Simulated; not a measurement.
# Te4, HSE06: a self-consistent calculation at fixed positions

Program: an electronic-structure code (development build), plane waves with its own PAW datasets. The cell is a known structure type with other elements put in, at an estimated volume. It was generated, and needn't be a real material.

## Input

Lengths are in Å, energies in eV and positions fractional. Keys for the starting density, mixing and convergence are left out.

```yaml
crystal:
  lattice:
    - [4.008981, 2.39081, 0.0]
    - [4.008981, -2.39081, 0.0]
    - [2.237332, 0.0, -10.374352]
  atoms:
    - { symbol: Te, position: [0.602, 0.968, 0.9003] }
    - { symbol: Te, position: [0.032, 0.398, 0.5997] }
    - { symbol: Te, position: [0.398, 0.032, 0.0997] }
    - { symbol: Te, position: [0.968, 0.602, 0.4003] }
kpoints:
  mp_grid: { grid: [3, 3, 1], shift: [0, 0, 0] }
magnetization:
  spin_polarized: false
scf:
  occupations: { method: fermi_dirac }
hamiltonian:
  pseudopotentials: { kind: paw }
  xc: hse06
basis:
  ecutwfc: 420
```

## Result

The hybrid ran on the mesh above. Its free energy and density were then corrected to a 5×5×2 mesh, by adding the change that a PBE run showed between the two meshes.

- Free energy: -27930.6287 eV per cell, -6982.6572 eV per atom (its zero depends on the PAW datasets)
- Valence electrons: 64
- k-points at the start of the run: 4
- Spin: not polarised

Electrons near each atom are the smooth valence density's integral over a sphere (radii in Å: Te 1.40). The spheres may overlap, only waves up to 11 Å⁻¹ are summed, and the values aren't ionic charges.

| Atom | Electrons |
|---|---|
| Te 1 | 14.40 |
| Te 2 | 14.40 |
| Te 3 | 14.40 |
| Te 4 | 14.40 |

Long-wave Fourier components of the smooth valence density, as its integral over the cell times exp(-iG·r), in electrons:

| h k l | d, Å | Re | Im |
|---|---|---|---|
| 0 0 2 | 5.187 | 16.2 | 0.00 |
| 0 1 0 | 4.082 | 4.14 | 0.00 |
| 1 0 0 | 4.082 | 4.14 | 0.00 |
| 0 1 1 | 3.949 | 38.2 | 0.00 |
| 1 0 1 | 3.949 | -38.2 | 0.00 |
| 1 1 0 | 3.919 | -41.0 | 0.00 |
| 0 1 -1 | 3.664 | 26.4 | 0.00 |
| 1 0 -1 | 3.664 | -26.4 | 0.00 |
| 1 1 2 | 3.502 | -29.1 | 0.00 |
| 0 1 2 | 3.394 | -14.4 | 0.00 |
| 1 0 2 | 3.394 | -14.4 | 0.00 |
| 0 1 -2 | 3.049 | 15.5 | 0.00 |
| 1 0 -2 | 3.049 | 15.5 | 0.00 |
| 1 1 -2 | 2.851 | 4.20 | 0.00 |

This state isn't known to be the ground state.
